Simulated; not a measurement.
# Tl3Y, r2SCAN: a self-consistent calculation at fixed positions

Program: an electronic-structure code (development build), plane waves with its own PAW datasets. The cell matches entry 1527196 of the Crystallography Open Database, at 0.996 times its volume per atom.

## Input

Lengths are in Å, energies in eV and positions fractional. Keys for the starting density, mixing and convergence are left out.

```yaml
crystal:
  lattice:
    - [4.673622, 0.0, 0.0]
    - [0.0, 4.673622, 0.0]
    - [0.0, 0.0, 4.673622]
  atoms:
    - { symbol: Tl, position: [0.0, 0.5, 0.5] }
    - { symbol: Tl, position: [0.5, 0.0, 0.5] }
    - { symbol: Tl, position: [0.5, 0.5, 0.0] }
    - { symbol: "Y", position: [0.0, 0.0, 0.0] }
kpoints:
  mp_grid: { grid: [4, 4, 4], shift: [0.5, 0.5, 0.5] }
magnetization:
  spin_polarized: false
scf:
  occupations: { method: fermi_dirac }
  lower_state_search: "off"
hamiltonian:
  pseudopotentials: { kind: paw }
  xc: r2scan
basis:
  ecutwfc: 500
```

## Result

- Free energy: -38236.5361 eV per cell, -9559.1340 eV per atom (its zero depends on the PAW datasets)
- Energy extrapolated to zero smearing: -38236.4812 eV per cell
- Valence electrons: 50
- k-points at the start of the run: 4
- Spin: not polarised

Electrons near each atom are the smooth valence density's integral over a sphere (radii in Å: Tl 1.40, Y 1.40). The spheres may overlap, only waves up to 11 Å⁻¹ are summed, and the values aren't ionic charges.

| Atom | Electrons |
|---|---|
| Tl 1 | 11.37 |
| Tl 2 | 11.37 |
| Tl 3 | 11.37 |
| Y 4 | 8.81 |

Long-wave Fourier components of the smooth valence density, as its integral over the cell times exp(-iG·r), in electrons:

| h k l | d, Å | Re | Im |
|---|---|---|---|
| 0 0 1 | 4.674 | -2.08 | 0.00 |
| 0 1 0 | 4.674 | -2.08 | 0.00 |
| 1 0 0 | 4.674 | -2.08 | 0.00 |
| 0 1 1 | 3.305 | -1.97 | 0.00 |
| 0 1 -1 | 3.305 | -1.97 | 0.00 |
| 1 0 1 | 3.305 | -1.97 | 0.00 |
| 1 0 -1 | 3.305 | -1.97 | 0.00 |
| 1 1 0 | 3.305 | -1.97 | 0.00 |
| 1 -1 0 | 3.305 | -1.97 | 0.00 |
| 1 1 1 | 2.698 | 22.8 | 0.00 |
| 1 1 -1 | 2.698 | 22.8 | 0.00 |
| 1 -1 1 | 2.698 | 22.8 | 0.00 |
| 1 -1 -1 | 2.698 | 22.8 | 0.00 |
| 0 0 2 | 2.337 | 18.6 | 0.00 |

This state isn't known to be the ground state.
